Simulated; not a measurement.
# CrAsO4, PBE +U: a self-consistent calculation at fixed positions

Program: an electronic-structure code (development build), plane waves with its own PAW datasets. The cell is a known structure type with other elements put in, then strained and with its atoms displaced. It was generated, and needn't be a real material.

## Input

Lengths are in Å, energies in eV and positions fractional. Keys for the starting density, mixing and convergence are left out.

```yaml
crystal:
  lattice:
    - [-2.4121, 2.393431, 3.239726]
    - [2.390171, -2.399748, 3.228205]
    - [2.401949, 2.389597, -3.244387]
  atoms:
    - { symbol: Cr, position: [0.997724, 0.02245, 0.02698] }
    - { symbol: As, position: [0.251971, 0.747072, 0.502592] }
    - { symbol: O, position: [0.388569, 0.358737, 0.51397] }
    - { symbol: O, position: [0.623653, 0.148061, 0.013596] }
    - { symbol: O, position: [0.852298, 0.906063, 0.507215] }
    - { symbol: O, position: [0.091664, 0.576573, 0.918848] }
kpoints:
  mp_grid: { grid: [5, 5, 5], shift: [0.0, 0.5, 0.5] }
magnetization:
  spin_polarized: true
scf:
  occupations: { method: gaussian, width: 0.1228 }
hamiltonian:
  pseudopotentials: { kind: paw }
  xc: pbe
  hubbard: { projectors: atomic, sites: [{ species: Cr, l: d, u_eff: 3.86 }] }
basis:
  ecutwfc: 420
```

## Result

- Free energy: -10494.3726 eV per cell, -1749.0621 eV per atom (its zero depends on the PAW datasets)
- Energy extrapolated to zero smearing: -10494.3648 eV per cell
- Valence electrons: 53
- k-points at the start of the run: 63
- Spin: collinear
- Total spin moment of the cell: about 1.2 μB

Electrons near each atom are the smooth valence density's integral over a sphere (radii in Å: Cr 1.40, As 1.40, O 0.95). The spheres may overlap, only waves up to 11 Å⁻¹ are summed, and the values aren't ionic charges. The spin moments are the program's own, from other spheres that don't overlap.

| Atom | Electrons | Spin moment, μB |
|---|---|---|
| Cr 1 | 14.05 | 2.01 |
| As 2 | 14.21 | -0.04 |
| O 3 | 5.58 | -0.25 |
| O 4 | 5.60 | -0.21 |
| O 5 | 5.50 | -0.35 |
| O 6 | 5.44 | -0.45 |

Eigenvalues of the Hubbard occupation matrices (spin up; spin down):

- Cr 1 3d: 0.61 0.61 0.67 0.97 0.98; 0.18 0.21 0.30 0.33 0.43

Long-wave Fourier components of the smooth valence density, as its integral over the cell times exp(-iG·r), in electrons:

| h k l | d, Å | Re | Im |
|---|---|---|---|
| 1 0 -1 | 3.863 | 9.48 | 11.3 |
| 0 1 -1 | 3.849 | 10.2 | -9.28 |
| 1 0 0 | 3.842 | 10.1 | -9.45 |
| 0 1 0 | 3.838 | 9.70 | 6.90 |
| 1 -1 0 | 3.393 | -1.05 | 2.25 |
| 0 0 1 | 3.378 | -1.37 | 1.00 |
| 1 1 -1 | 3.234 | 0.05 | 0.19 |
| 1 -1 -1 | 2.396 | 2.12 | 2.60 |
| 1 -1 1 | 2.392 | 2.14 | -2.25 |
| 2 0 -1 | 2.345 | 16.9 | -12.7 |
| 1 1 -2 | 2.343 | 16.6 | 15.8 |
| 0 2 -1 | 2.337 | 15.4 | -14.4 |
| 1 1 0 | 2.329 | 14.8 | 12.9 |
| 2 -1 -1 | 2.040 | 9.27 | -5.17 |

This state isn't known to be the ground state.
